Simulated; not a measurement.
# C2Cl6Mn, BLYP: a self-consistent calculation at fixed positions

Program: an electronic-structure code (development build), plane waves with its own PAW datasets. The cell is a known structure type with other elements put in, at an estimated volume. It was generated, and needn't be a real material.

## Input

Lengths are in Å, energies in eV and positions fractional. Keys for the starting density, mixing and convergence are left out.

```yaml
crystal:
  lattice:
    - [0.0, 4.429759, 4.429759]
    - [4.429759, 0.0, 4.429759]
    - [4.429759, 4.429759, 0.0]
  atoms:
    - { symbol: C, position: [0.25, 0.25, 0.25] }
    - { symbol: C, position: [0.75, 0.75, 0.75] }
    - { symbol: Cl, position: [0.768, 0.232, 0.232] }
    - { symbol: Cl, position: [0.232, 0.768, 0.232] }
    - { symbol: Cl, position: [0.232, 0.768, 0.768] }
    - { symbol: Cl, position: [0.768, 0.232, 0.768] }
    - { symbol: Cl, position: [0.232, 0.232, 0.768] }
    - { symbol: Cl, position: [0.768, 0.768, 0.232] }
    - { symbol: Mn, position: [0.0, 0.0, 0.0] }
kpoints:
  mp_grid: { grid: [4, 4, 4], shift: [0.0, 0.0, 0.0] }
magnetization:
  spin_polarized: false
scf:
  occupations: { method: fermi_dirac, width: 0.0154 }
  lower_state_search: "off"
hamiltonian:
  pseudopotentials: { kind: paw }
  xc: blyp
basis:
  ecutwfc: 420
```

## Result

- Free energy: -10904.0981 eV per cell, -1211.5665 eV per atom (its zero depends on the PAW datasets)
- Energy extrapolated to zero smearing: -10904.0957 eV per cell
- Valence electrons: 65
- k-points at the start of the run: 8
- Spin: not polarised

Electrons near each atom are the smooth valence density's integral over a sphere (radii in Å: C 1.06, Cl 1.28, Mn 1.40). The spheres may overlap, only waves up to 11 Å⁻¹ are summed, and the values aren't ionic charges.

| Atom | Electrons |
|---|---|
| C 1 | 2.78 |
| C 2 | 2.78 |
| Cl 3 | 6.28 |
| Cl 4 | 6.28 |
| Cl 5 | 6.28 |
| Cl 6 | 6.28 |
| Cl 7 | 6.28 |
| Cl 8 | 6.28 |
| Mn 9 | 16.50 |

Long-wave Fourier components of the smooth valence density, as its integral over the cell times exp(-iG·r), in electrons:

| h k l | d, Å | Re | Im |
|---|---|---|---|
| 0 0 1 | 5.115 | 16.6 | 0.00 |
| 0 1 0 | 5.115 | 16.6 | 0.00 |
| 1 0 0 | 5.115 | 16.6 | 0.00 |
| 1 1 1 | 5.115 | 16.6 | 0.00 |
| 0 1 1 | 4.430 | 17.0 | 0.00 |
| 1 0 1 | 4.430 | 17.0 | 0.00 |
| 1 1 0 | 4.430 | 17.0 | 0.00 |
| 0 1 -1 | 3.132 | 7.80 | 0.00 |
| 1 0 -1 | 3.132 | 7.80 | 0.00 |
| 1 1 2 | 3.132 | 7.80 | 0.00 |
| 1 2 1 | 3.132 | 7.80 | 0.00 |
| 1 -1 0 | 3.132 | 7.80 | 0.00 |
| 2 1 1 | 3.132 | 7.80 | 0.00 |
| 0 1 2 | 2.671 | 9.01 | 0.00 |

This state isn't known to be the ground state.
